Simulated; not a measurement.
# Cl8Pd2Zn4, a composed functional: a self-consistent calculation at fixed positions

Program: an electronic-structure code (development build), plane waves with its own PAW datasets. The cell is a known structure type with other elements put in, then strained and with its atoms displaced. It was generated, and needn't be a real material.

## Input

Lengths are in Å, energies in eV and positions fractional. Keys for the starting density, mixing and convergence are left out.

```yaml
crystal:
  lattice:
    - [4.958509, 3.972558, -0.038742]
    - [4.835065, -3.817881, -0.139791]
    - [0.142962, -0.101388, -7.657293]
  atoms:
    - { symbol: Cl, position: [0.789347, 0.722696, 0.006241] }
    - { symbol: Cl, position: [0.764256, 0.712251, 0.505845] }
    - { symbol: Cl, position: [0.214915, 0.245154, 0.992117] }
    - { symbol: Cl, position: [0.256489, 0.272502, 0.489993] }
    - { symbol: Pd, position: [0.996236, 0.997765, 0.009774] }
    - { symbol: Pd, position: [0.508564, 0.47997, 0.513718] }
    - { symbol: Zn, position: [0.969261, 0.538699, 0.745937] }
    - { symbol: Zn, position: [0.525549, 0.982895, 0.26014] }
    - { symbol: Zn, position: [0.004055, 0.514794, 0.226388] }
    - { symbol: Zn, position: [0.467765, 0.008604, 0.736822] }
    - { symbol: Cl, position: [0.797927, 0.175303, 0.790361] }
    - { symbol: Cl, position: [0.676919, 0.324619, 0.302696] }
    - { symbol: Cl, position: [0.204357, 0.779896, 0.22322] }
    - { symbol: Cl, position: [0.339751, 0.66477, 0.692629] }
kpoints:
  mp_grid: { grid: [3, 3, 3], shift: [0.0, 0.5, 0.0] }
magnetization:
  spin_polarized: false
scf:
  occupations: { method: fermi_dirac, width: 0.0433 }
  lower_state_search: "off"
hamiltonian:
  pseudopotentials: { kind: paw }
  xc:
    exchange: { pbe: { weight: 1.0, kappa: 0.856, mu: 0.2764 } }
    correlation: { pbe: { weight: 1.0, beta: 0.0363 } }
basis:
  ecutwfc: 420
```

## Result

- Free energy: -36247.4669 eV per cell, -2589.1048 eV per atom (its zero depends on the PAW datasets)
- Energy extrapolated to zero smearing: -36247.4346 eV per cell
- Valence electrons: 140
- k-points at the start of the run: 14
- Spin: not polarised

Electrons near each atom are the smooth valence density's integral over a sphere (radii in Å: Cl 1.28, Pd 1.40, Zn 1.40). The spheres may overlap, only waves up to 11 Å⁻¹ are summed, and the values aren't ionic charges.

| Atom | Electrons |
|---|---|
| Cl 1 | 6.33 |
| Cl 2 | 6.29 |
| Cl 3 | 6.28 |
| Cl 4 | 6.29 |
| Pd 5 | 17.60 |
| Pd 6 | 18.14 |
| Zn 7 | 11.02 |
| Zn 8 | 10.96 |
| Zn 9 | 11.15 |
| Zn 10 | 10.96 |
| Cl 11 | 6.33 |
| Cl 12 | 6.48 |
| Cl 13 | 6.34 |
| Cl 14 | 6.65 |

Long-wave Fourier components of the smooth valence density, as its integral over the cell times exp(-iG·r), in electrons:

| h k l | d, Å | Re | Im |
|---|---|---|---|
| 0 0 1 | 7.651 | -1.83 | 0.21 |
| 1 0 0 | 6.191 | 0.80 | 2.80 |
| 0 1 0 | 5.998 | -4.41 | 2.46 |
| 1 1 0 | 4.892 | -9.92 | 2.89 |
| 0 1 1 | 4.824 | 32.0 | 0.84 |
| 1 0 1 | 4.818 | 37.1 | -2.53 |
| 1 0 -1 | 4.808 | 36.9 | 2.44 |
| 0 1 -1 | 4.623 | 29.0 | 2.63 |
| 1 1 1 | 4.194 | 1.52 | -0.69 |
| 1 1 -1 | 4.053 | -3.35 | -1.06 |
| 1 -1 0 | 3.893 | -3.66 | -7.30 |
| 0 0 2 | 3.826 | -7.23 | -6.72 |
| 1 -1 -1 | 3.508 | 3.67 | 0.32 |
| 1 -1 1 | 3.432 | -2.78 | 4.90 |

This state isn't known to be the ground state.
